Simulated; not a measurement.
# Sr2NI, revPBE: a self-consistent calculation at fixed positions

Program: an electronic-structure code (development build), plane waves with its own PAW datasets. The cell is a slab in vacuum. It was generated, and needn't be a real material.

## Input

Lengths are in Å, energies in eV and positions fractional. Keys for the starting density, mixing and convergence are left out.

```yaml
crystal:
  lattice:
    - [4.08698, 0.0, 0.0]
    - [-1.994185, -7.974801, 0.0]
    - [0.0, 0.0, 19.57471273]
  atoms:
    - { symbol: Sr, position: [0.463225, 0.656324, 0.52654477] }
    - { symbol: Sr, position: [0.873287, 0.30545, 0.4342337] }
    - { symbol: "N", position: [0.897539, 0.457184, 0.5657663] }
    - { symbol: I, position: [0.162572, 0.985627, 0.49117316] }
kpoints:
  mp_grid: { grid: [5, 3, 1], shift: [0.5, 0.5, 0.0] }
magnetization:
  spin_polarized: false
scf:
  occupations: { method: fermi_dirac }
  lower_state_search: "off"
hamiltonian:
  pseudopotentials: { kind: paw }
  xc: revpbe
efield:
  axis: 3
  dipole_correction: true
basis:
  ecutwfc: 420
```

## Result

- Free energy: -15002.4887 eV per cell, -3750.6222 eV per atom (its zero depends on the PAW datasets)
- Energy extrapolated to zero smearing: -15002.3957 eV per cell
- Valence electrons: 42
- k-points at the start of the run: 8
- Spin: not polarised

Electrons near each atom are the smooth valence density's integral over a sphere (radii in Å: Sr 1.40, N 1.02, I 1.40). The spheres may overlap, only waves up to 11 Å⁻¹ are summed, and the values aren't ionic charges.

| Atom | Electrons |
|---|---|
| Sr 1 | 8.01 |
| Sr 2 | 7.97 |
| N 3 | 4.36 |
| I 4 | 15.15 |

Long-wave Fourier components of the smooth valence density, as its integral over the cell times exp(-iG·r), in electrons:

| h k l | d, Å | Re | Im |
|---|---|---|---|
| 0 0 1 | 19.575 | -39.8 | -1.11 |
| 0 0 2 | 9.787 | 34.0 | 1.71 |
| 0 1 0 | 7.975 | 3.06 | -0.92 |
| 0 1 1 | 7.385 | -7.29 | -2.22 |
| 0 1 -1 | 7.385 | -0.24 | 2.64 |
| 0 0 3 | 6.525 | -26.2 | -1.67 |
| 0 1 2 | 6.182 | 11.8 | 6.19 |
| 0 1 -2 | 6.182 | -0.62 | -2.95 |
| 0 1 3 | 5.050 | -15.6 | -10.1 |
| 0 1 -3 | 5.050 | -0.29 | 2.26 |
| 0 0 4 | 4.894 | 18.1 | 1.20 |
| 0 1 4 | 4.171 | 17.8 | 12.9 |
| 0 1 -4 | 4.171 | 2.31 | -1.09 |
| 0 2 0 | 3.987 | 9.02 | 2.72 |

This state isn't known to be the ground state.
